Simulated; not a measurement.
# Nb6K2, PBE with spin-orbit coupling: a self-consistent calculation at fixed positions

Program: an electronic-structure code (development build), plane waves with its own PAW datasets. The cell is a known structure type with other elements put in, at an estimated volume. It was generated, and needn't be a real material.

## Input

Lengths are in Å, energies in eV and positions fractional. Keys for the starting density, mixing and convergence are left out.

```yaml
crystal:
  lattice:
    - [5.519183, 0.0, 0.0]
    - [0.0, 5.519183, 0.0]
    - [0.0, 0.0, 5.519183]
  atoms:
    - { symbol: Nb, position: [0.25, 0.0, 0.5], spin: 1, spin_axis: [0.0, 0.0, 1.0] }
    - { symbol: Nb, position: [0.5, 0.75, 0.0], spin: 1, spin_axis: [0.0, 0.0, 1.0] }
    - { symbol: Nb, position: [0.75, 0.0, 0.5], spin: 1, spin_axis: [0.0, 0.0, 1.0] }
    - { symbol: Nb, position: [0.5, 0.25, 0.0], spin: 1, spin_axis: [0.0, 0.0, 1.0] }
    - { symbol: Nb, position: [0.0, 0.5, 0.75], spin: 1, spin_axis: [0.0, 0.0, 1.0] }
    - { symbol: Nb, position: [0.0, 0.5, 0.25], spin: 1, spin_axis: [0.0, 0.0, 1.0] }
    - { symbol: K, position: [0.0, 0.0, 0.0] }
    - { symbol: K, position: [0.5, 0.5, 0.5] }
kpoints:
  mp_grid: { grid: [3, 3, 3], shift: [0.5, 0.5, 0.5] }
magnetization:
  noncollinear: true
  spin_orbit: true
scf:
  occupations: { method: fermi_dirac, width: 0.0244 }
hamiltonian:
  pseudopotentials: { kind: paw_fr }
  xc: pbe
basis:
  ecutwfc: 420
```

## Result

- Free energy: -30383.3407 eV per cell, -3797.9176 eV per atom (its zero depends on the PAW datasets)
- Energy extrapolated to zero smearing: -30383.3319 eV per cell
- Valence electrons: 96
- k-points at the start of the run: 6
- Spin: spinor wavefunctions, with every site's spin moment under 0.01 μB

Electrons near each atom are the smooth valence density's integral over a sphere (radii in Å: Nb 1.40, K 1.40). The spheres may overlap, only waves up to 11 Å⁻¹ are summed, and the values aren't ionic charges.

| Atom | Electrons |
|---|---|
| Nb 1 | 11.24 |
| Nb 2 | 11.24 |
| Nb 3 | 11.24 |
| Nb 4 | 11.24 |
| Nb 5 | 11.24 |
| Nb 6 | 11.24 |
| K 7 | 8.24 |
| K 8 | 8.24 |

Long-wave Fourier components of the smooth valence density, as its integral over the cell times exp(-iG·r), in electrons:

| h k l | d, Å | Re | Im |
|---|---|---|---|
| 0 1 1 | 3.903 | -5.03 | 0.00 |
| 0 1 -1 | 3.903 | -5.03 | 0.00 |
| 1 0 1 | 3.903 | -5.03 | 0.00 |
| 1 0 -1 | 3.903 | -5.03 | 0.00 |
| 1 1 0 | 3.903 | -5.03 | 0.00 |
| 1 -1 0 | 3.903 | -5.03 | 0.00 |
| 0 0 2 | 2.760 | 21.6 | 0.00 |
| 0 2 0 | 2.760 | 21.6 | 0.00 |
| 2 0 0 | 2.760 | 21.6 | 0.00 |
| 0 1 2 | 2.468 | 20.8 | 0.00 |
| 0 1 -2 | 2.468 | 20.8 | 0.00 |
| 0 2 1 | 2.468 | -20.8 | 0.00 |
| 0 2 -1 | 2.468 | -20.8 | 0.00 |
| 1 0 2 | 2.468 | -20.8 | 0.00 |

This state isn't known to be the ground state.
